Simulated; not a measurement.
# K4HgP2, PBE: a self-consistent calculation at fixed positions

Program: an electronic-structure code (development build), plane waves with its own PAW datasets. The cell is strained, with displaced atoms. It was generated, and needn't be a real material.

## Input

Lengths are in Å, energies in eV and positions fractional. Keys for the starting density, mixing and convergence are left out.

```yaml
crystal:
  lattice:
    - [2.88092, 4.837661, 0.018498]
    - [-2.732333, 4.751874, 0.010876]
    - [-0.037444, -3.169616, 9.265917]
  atoms:
    - { symbol: K, position: [0.380783, 0.433404, 0.166476] }
    - { symbol: K, position: [0.658728, 0.57019, 0.833691] }
    - { symbol: Hg, position: [0.00027, 0.995506, 0.003329] }
    - { symbol: P, position: [0.093869, 0.072451, 0.2674] }
    - { symbol: P, position: [0.912242, 0.8933, 0.732221] }
    - { symbol: K, position: [0.238216, 0.170631, 0.617501] }
    - { symbol: K, position: [0.823154, 0.780472, 0.393308] }
kpoints:
  mp_grid: { grid: [4, 4, 2], shift: [0.5, 0.0, 0.5] }
magnetization:
  spin_polarized: false
scf:
  occupations: { method: fermi_dirac }
  lower_state_search: "off"
hamiltonian:
  pseudopotentials: { kind: paw }
  xc: pbe
basis:
  ecutwfc: 420
```

## Result

- Free energy: -21478.4577 eV per cell, -3068.3511 eV per atom (its zero depends on the PAW datasets)
- Energy extrapolated to zero smearing: -21478.4573 eV per cell
- Valence electrons: 66
- k-points at the start of the run: 16
- Spin: not polarised

Electrons near each atom are the smooth valence density's integral over a sphere (radii in Å: K 1.40, Hg 1.40, P 1.39). The spheres may overlap, only waves up to 11 Å⁻¹ are summed, and the values aren't ionic charges.

| Atom | Electrons |
|---|---|
| K 1 | 7.85 |
| K 2 | 7.85 |
| Hg 3 | 18.67 |
| P 4 | 4.37 |
| P 5 | 4.33 |
| K 6 | 7.84 |
| K 7 | 7.84 |

Long-wave Fourier components of the smooth valence density, as its integral over the cell times exp(-iG·r), in electrons:

| h k l | d, Å | Re | Im |
|---|---|---|---|
| 0 0 1 | 9.276 | 13.6 | 0.03 |
| 1 0 0 | 4.839 | 17.4 | 0.27 |
| 1 1 -1 | 4.719 | 16.4 | 2.56 |
| 0 1 0 | 4.711 | 14.5 | 1.94 |
| 0 0 2 | 4.638 | 4.42 | -0.84 |
| 1 0 -1 | 4.622 | 12.8 | 1.42 |
| 1 1 0 | 4.540 | 11.5 | 0.65 |
| 0 1 -1 | 4.519 | 6.39 | -1.02 |
| 1 0 1 | 4.021 | 4.25 | 0.06 |
| 0 1 1 | 3.941 | 5.56 | 0.35 |
| 1 1 -2 | 3.936 | 4.86 | 2.46 |
| 1 0 -2 | 3.672 | 32.6 | -2.20 |
| 1 1 1 | 3.642 | 32.3 | -2.73 |
| 0 1 -2 | 3.624 | 30.2 | 2.92 |

This state isn't known to be the ground state.
